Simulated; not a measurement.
# PCuLu, PBE: a self-consistent calculation at fixed positions

Program: an electronic-structure code (development build), plane waves with its own PAW datasets. The cell is a known structure type with other elements put in, then strained and with its atoms displaced. It was generated, and needn't be a real material.

## Input

Lengths are in Å, energies in eV and positions fractional. Keys for the starting density, mixing and convergence are left out.

```yaml
crystal:
  lattice:
    - [2.064838, 3.527166, 0.078979]
    - [-1.851982, 3.404274, 0.118313]
    - [-0.063778, 0.184697, 6.398025]
  atoms:
    - { symbol: P, position: [0.315803, 0.320452, 0.221521] }
    - { symbol: Cu, position: [0.330935, 0.335456, 0.63758] }
    - { symbol: Lu, position: [0.981558, 0.009104, 0.993243] }
kpoints:
  mp_grid: { grid: [5, 5, 3], shift: [0.5, 0.0, 0.5] }
magnetization:
  spin_polarized: false
scf:
  occupations: { method: fermi_dirac }
  lower_state_search: "off"
hamiltonian:
  pseudopotentials: { kind: paw }
  xc: pbe
basis:
  ecutwfc: 420
```

## Result

- Free energy: -22112.9076 eV per cell, -7370.9692 eV per atom (its zero depends on the PAW datasets)
- Energy extrapolated to zero smearing: -22112.8675 eV per cell
- Valence electrons: 49
- k-points at the start of the run: 38
- Spin: not polarised

Electrons near each atom are the smooth valence density's integral over a sphere (radii in Å: P 1.39, Cu 1.40, Lu 1.40). The spheres may overlap, only waves up to 11 Å⁻¹ are summed, and the values aren't ionic charges.

| Atom | Electrons |
|---|---|
| P 1 | 4.41 |
| Cu 2 | 18.06 |
| Lu 3 | 22.81 |

Long-wave Fourier components of the smooth valence density, as its integral over the cell times exp(-iG·r), in electrons:

| h k l | d, Å | Re | Im |
|---|---|---|---|
| 0 0 1 | 6.389 | 11.7 | 10.4 |
| 1 0 0 | 3.499 | 9.92 | -13.6 |
| 1 1 0 | 3.456 | 9.12 | 16.2 |
| 0 1 0 | 3.315 | 9.33 | -16.1 |
| 0 0 2 | 3.195 | 13.4 | -14.1 |
| 1 1 1 | 3.117 | 13.6 | -10.6 |
| 1 0 1 | 3.081 | 29.8 | 5.91 |
| 1 0 -1 | 3.057 | 13.6 | 13.9 |
| 0 1 1 | 3.001 | 29.8 | 2.53 |
| 1 1 -1 | 2.969 | 29.8 | -3.02 |
| 0 1 -1 | 2.888 | 13.3 | 10.8 |
| 1 1 2 | 2.417 | 27.7 | 6.45 |
| 1 0 2 | 2.370 | 4.33 | 11.7 |
| 0 1 2 | 2.357 | 4.87 | 9.43 |

This state isn't known to be the ground state.
